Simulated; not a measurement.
# Ge4N4O2, B3LYP: a self-consistent calculation at fixed positions

Program: an electronic-structure code (development build), plane waves with its own PAW datasets. The cell matches entry 1001313 of the Crystallography Open Database, at 1.043 times its volume per atom.

## Input

Lengths are in Å, energies in eV and positions fractional. Keys for the starting density, mixing and convergence are left out.

```yaml
crystal:
  lattice:
    - [4.695394, 2.897665, 0.0]
    - [4.695394, -2.897665, 0.0]
    - [0.0, 0.0, -5.147235]
  atoms:
    - { symbol: Ge, position: [0.319, 0.029, 0.643] }
    - { symbol: Ge, position: [0.681, 0.971, 0.143] }
    - { symbol: Ge, position: [0.971, 0.681, 0.643] }
    - { symbol: Ge, position: [0.029, 0.319, 0.143] }
    - { symbol: "N", position: [0.34, 0.056, 0.299] }
    - { symbol: "N", position: [0.66, 0.944, 0.799] }
    - { symbol: "N", position: [0.944, 0.66, 0.299] }
    - { symbol: "N", position: [0.056, 0.34, 0.799] }
    - { symbol: O, position: [0.272, 0.728, 0.77] }
    - { symbol: O, position: [0.728, 0.272, 0.27] }
kpoints:
  mp_grid: { grid: [2, 2, 2], shift: [0, 0, 0] }
magnetization:
  spin_polarized: false
scf:
  occupations: { method: fermi_dirac }
hamiltonian:
  pseudopotentials: { kind: paw }
  xc: b3lyp
basis:
  ecutwfc: 420
```

## Result

The hybrid ran on the mesh above. Its free energy and density were then corrected to a 4×4×4 mesh, by adding the change that a BLYP run showed between the two meshes.

- Free energy: -19897.1218 eV per cell, -1989.7122 eV per atom (its zero depends on the PAW datasets)
- Valence electrons: 88
- k-points at the start of the run: 6
- Spin: not polarised

Electrons near each atom are the smooth valence density's integral over a sphere (radii in Å: Ge 1.40, N 1.02, O 0.95). The spheres may overlap, only waves up to 11 Å⁻¹ are summed, and the values aren't ionic charges.

| Atom | Electrons |
|---|---|
| Ge 1 | 14.12 |
| Ge 2 | 14.12 |
| Ge 3 | 14.12 |
| Ge 4 | 14.12 |
| N 5 | 5.15 |
| N 6 | 5.15 |
| N 7 | 5.15 |
| N 8 | 5.15 |
| O 9 | 5.67 |
| O 10 | 5.67 |

Long-wave Fourier components of the smooth valence density, as its integral over the cell times exp(-iG·r), in electrons:

| h k l | d, Å | Re | Im |
|---|---|---|---|
| 0 1 0 | 4.932 | 15.0 | 0.00 |
| 1 0 0 | 4.932 | 15.0 | 0.00 |
| 1 1 0 | 4.695 | -29.3 | 0.00 |
| 0 1 1 | 3.561 | -17.6 | -9.24 |
| 0 1 -1 | 3.561 | 17.6 | -9.24 |
| 1 0 1 | 3.561 | 17.6 | 9.24 |
| 1 0 -1 | 3.561 | -17.6 | 9.24 |
| 1 -1 0 | 2.898 | -20.7 | 0.00 |
| 1 2 0 | 2.754 | -30.1 | 0.00 |
| 2 1 0 | 2.754 | -30.1 | 0.00 |
| 0 0 2 | 2.574 | -25.9 | -24.9 |
| 1 -1 1 | 2.525 | 12.8 | 24.8 |
| 1 -1 -1 | 2.525 | -12.8 | 24.8 |
| 0 2 0 | 2.466 | -0.75 | 0.00 |

This state isn't known to be the ground state.
